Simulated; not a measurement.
# Sr2ZnN2, PBE: a self-consistent calculation at fixed positions

Program: an electronic-structure code (development build), plane waves with its own PAW datasets. The cell is strained, with displaced atoms. It was generated, and needn't be a real material.

## Input

Lengths are in Å, energies in eV and positions fractional. Keys for the starting density, mixing and convergence are left out.

```yaml
crystal:
  lattice:
    - [-0.052944, 3.866126, -0.023754]
    - [3.895885, -0.052944, -0.022049]
    - [1.958445, 1.946424, -6.563907]
  atoms:
    - { symbol: Sr, position: [0.34626, 0.367201, 0.321396] }
    - { symbol: Sr, position: [0.66235, 0.656625, 0.681807] }
    - { symbol: Zn, position: [0.998186, 0.955778, 0.028664] }
    - { symbol: "N", position: [0.130967, 0.154889, 0.723404] }
    - { symbol: "N", position: [0.830702, 0.814897, 0.289595] }
kpoints:
  mp_grid: { grid: [5, 5, 3], shift: [0.0, 0.5, 0.0] }
magnetization:
  spin_polarized: false
scf:
  occupations: { method: fermi_dirac }
  lower_state_search: "off"
hamiltonian:
  pseudopotentials: { kind: paw }
  xc: pbe
basis:
  ecutwfc: 420
```

## Result

- Free energy: -11177.7852 eV per cell, -2235.5570 eV per atom (its zero depends on the PAW datasets)
- Energy extrapolated to zero smearing: -11177.7842 eV per cell
- Valence electrons: 42
- k-points at the start of the run: 38
- Spin: not polarised

Electrons near each atom are the smooth valence density's integral over a sphere (radii in Å: Sr 1.40, Zn 1.40, N 1.02). The spheres may overlap, only waves up to 11 Å⁻¹ are summed, and the values aren't ionic charges.

| Atom | Electrons |
|---|---|
| Sr 1 | 8.14 |
| Sr 2 | 8.09 |
| Zn 3 | 12.02 |
| N 4 | 4.65 |
| N 5 | 4.88 |

Long-wave Fourier components of the smooth valence density, as the integral over the cell of the density times exp(-iG·r), in electrons:

| h k l | d, Å | Re | Im |
|---|---|---|---|
| 0 0 1 | 6.540 | 1.78 | -1.75 |
| 0 1 1 | 3.744 | 10.3 | 1.70 |
| 0 1 0 | 3.721 | 5.81 | 3.47 |
| 1 0 1 | 3.719 | 8.60 | -0.91 |
| 1 0 0 | 3.694 | 7.78 | 0.87 |
| 0 0 2 | 3.270 | -5.54 | -2.37 |
| 0 1 2 | 2.921 | 11.8 | -1.63 |
| 1 0 2 | 2.910 | 10.8 | -3.47 |
| 0 1 -1 | 2.888 | 9.63 | 2.20 |
| 1 0 -1 | 2.874 | 10.7 | 0.44 |
| 1 -1 0 | 2.782 | 22.6 | -1.56 |
| 1 1 1 | 2.707 | 21.9 | 1.06 |
| 1 -1 1 | 2.560 | 2.20 | -3.40 |
| 1 -1 -1 | 2.559 | 3.26 | -0.83 |

This state isn't known to be the ground state.
